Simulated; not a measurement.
# Na4O8Be2, r2SCAN: a self-consistent calculation at fixed positions

Program: an electronic-structure code (development build), plane waves with its own PAW datasets. The cell is a known structure type with other elements put in, then strained and with its atoms displaced. It was generated, and needn't be a real material.

## Input

Lengths are in Å, energies in eV and positions fractional. Keys for the starting density, mixing and convergence are left out.

```yaml
crystal:
  lattice:
    - [2.958468, 4.695193, 0.014259]
    - [2.968068, -4.701276, -0.005848]
    - [-0.010252, -0.01553, -7.231652]
  atoms:
    - { symbol: Na, position: [0.143896, 0.809536, 0.764966] }
    - { symbol: Na, position: [0.790794, 0.189056, 0.258178] }
    - { symbol: O, position: [0.727321, 0.831058, 0.765312] }
    - { symbol: O, position: [0.328941, 0.19419, 0.210744] }
    - { symbol: O, position: [0.79778, 0.762757, 0.248461] }
    - { symbol: O, position: [0.20016, 0.320374, 0.690163] }
    - { symbol: O, position: [0.217281, 0.718072, 0.39246] }
    - { symbol: O, position: [0.775493, 0.225379, 0.938004] }
    - { symbol: O, position: [0.746674, 0.24464, 0.55891] }
    - { symbol: O, position: [0.264958, 0.765967, 0.088397] }
    - { symbol: Na, position: [0.496, 0.499469, 0.981742] }
    - { symbol: Na, position: [0.488063, 0.537022, 0.509865] }
    - { symbol: Be, position: [0.856354, 0.139712, 0.762428] }
    - { symbol: Be, position: [0.146162, 0.873058, 0.252947] }
kpoints:
  mp_grid: { grid: [4, 4, 3], shift: [0.0, 0.0, 0.0] }
magnetization:
  spin_polarized: false
scf:
  occupations: { method: tetrahedron }
  lower_state_search: "off"
hamiltonian:
  pseudopotentials: { kind: paw }
  xc: r2scan
basis:
  ecutwfc: 500
```

## Result

- Free energy: -10677.3711 eV per cell, -762.6694 eV per atom (its zero depends on the PAW datasets)
- Valence electrons: 88
- k-points at the start of the run: 26
- Spin: not polarised

Electrons near each atom are the smooth valence density's integral over a sphere (radii in Å: Na 1.40, O 0.95, Be 1.31). The spheres may overlap, only waves up to 11 Å⁻¹ are summed, and the values aren't ionic charges.

| Atom | Electrons |
|---|---|
| Na 1 | 8.18 |
| Na 2 | 8.33 |
| O 3 | 5.53 |
| O 4 | 5.43 |
| O 5 | 5.41 |
| O 6 | 5.42 |
| O 7 | 5.46 |
| O 8 | 5.49 |
| O 9 | 5.35 |
| O 10 | 5.38 |
| Na 11 | 8.33 |
| Na 12 | 8.52 |
| Be 13 | 4.55 |
| Be 14 | 4.81 |

Long-wave Fourier components of the smooth valence density, as its integral over the cell times exp(-iG·r), in electrons:

| h k l | d, Å | Re | Im |
|---|---|---|---|
| 0 0 1 | 7.232 | 0.66 | -1.24 |
| 0 1 0 | 5.017 | -4.99 | 1.73 |
| 1 0 0 | 5.008 | -6.16 | 1.52 |
| 1 -1 0 | 4.698 | 0.53 | 4.02 |
| 1 0 -1 | 4.126 | -3.08 | -2.53 |
| 0 1 -1 | 4.123 | 5.80 | 3.08 |
| 0 1 1 | 4.122 | 0.81 | -1.72 |
| 1 0 1 | 4.108 | 0.70 | 3.20 |
| 1 -1 -1 | 3.947 | 3.20 | -8.24 |
| 1 -1 1 | 3.932 | -3.03 | 1.54 |
| 0 0 2 | 3.616 | -8.90 | -1.34 |
| 1 1 0 | 2.963 | 27.4 | 7.39 |
| 1 0 -2 | 2.938 | -13.6 | -2.63 |
| 0 1 -2 | 2.934 | -14.4 | -3.73 |

This state isn't known to be the ground state.
